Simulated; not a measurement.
# Cu2CaS2, HSE06: a self-consistent calculation at fixed positions

Program: an electronic-structure code (development build), plane waves with its own PAW datasets. The cell is strained, with displaced atoms. It was generated, and needn't be a real material.

## Input

Lengths are in Å, energies in eV and positions fractional. Keys for the starting density, mixing and convergence are left out.

```yaml
crystal:
  lattice:
    - [2.046557, 3.314945, -0.110777]
    - [-1.93327, 3.249538, -0.043125]
    - [-0.112003, -0.147107, 6.795393]
  atoms:
    - { symbol: Cu, position: [0.317669, 0.29802, 0.365095], spin: 1.0 }
    - { symbol: Cu, position: [0.672098, 0.632505, 0.612237], spin: 1.0 }
    - { symbol: Ca, position: [0.022608, 0.010661, 0.998885], spin: 0.0 }
    - { symbol: S, position: [0.319319, 0.337466, 0.758248], spin: 0.0 }
    - { symbol: S, position: [0.711968, 0.637488, 0.294509], spin: 0.0 }
kpoints:
  mp_grid: { grid: [3, 3, 2], shift: [0, 0, 0] }
magnetization:
  spin_polarized: true
scf:
  occupations: { method: fermi_dirac }
hamiltonian:
  pseudopotentials: { kind: paw }
  xc: hse06
basis:
  ecutwfc: 420
```

## Result

The hybrid ran on the mesh above. Its free energy and density were then corrected to a 5×5×3 mesh, by adding the change that a PBE run showed between the two meshes.

- Free energy: -16876.1556 eV per cell, -3375.2311 eV per atom (its zero depends on the PAW datasets)
- Valence electrons: 60
- k-points at the start of the run: 10
- Spin: collinear, with every site's spin moment under 0.01 μB

Electrons near each atom are the smooth valence density's integral over a sphere (radii in Å: Cu 1.40, Ca 1.40, S 1.32). The spheres may overlap, only waves up to 11 Å⁻¹ are summed, and the values aren't ionic charges.

| Atom | Electrons |
|---|---|
| Cu 1 | 18.80 |
| Cu 2 | 18.72 |
| Ca 3 | 8.43 |
| S 4 | 5.48 |
| S 5 | 5.67 |

Long-wave Fourier components of the smooth valence density, as its integral over the cell times exp(-iG·r), in electrons:

| h k l | d, Å | Re | Im |
|---|---|---|---|
| 0 0 1 | 6.787 | -18.1 | -1.55 |
| 1 0 0 | 3.450 | -9.64 | -1.16 |
| 0 0 2 | 3.394 | 0.70 | 2.24 |
| 0 1 0 | 3.352 | -12.5 | -4.03 |
| 1 1 0 | 3.279 | -14.0 | -5.37 |
| 1 0 -1 | 3.142 | 28.6 | -2.35 |
| 1 0 1 | 3.014 | 1.41 | -3.11 |
| 0 1 1 | 3.011 | 3.06 | -2.91 |
| 1 1 -1 | 3.005 | 4.84 | -1.44 |
| 0 1 -1 | 3.000 | 29.6 | 2.70 |
| 1 1 1 | 2.902 | 28.4 | 8.58 |
| 1 0 -2 | 2.484 | -17.5 | 2.35 |
| 1 1 -2 | 2.412 | 26.9 | 1.70 |
| 0 1 2 | 2.390 | 26.6 | 7.35 |

This state isn't known to be the ground state.
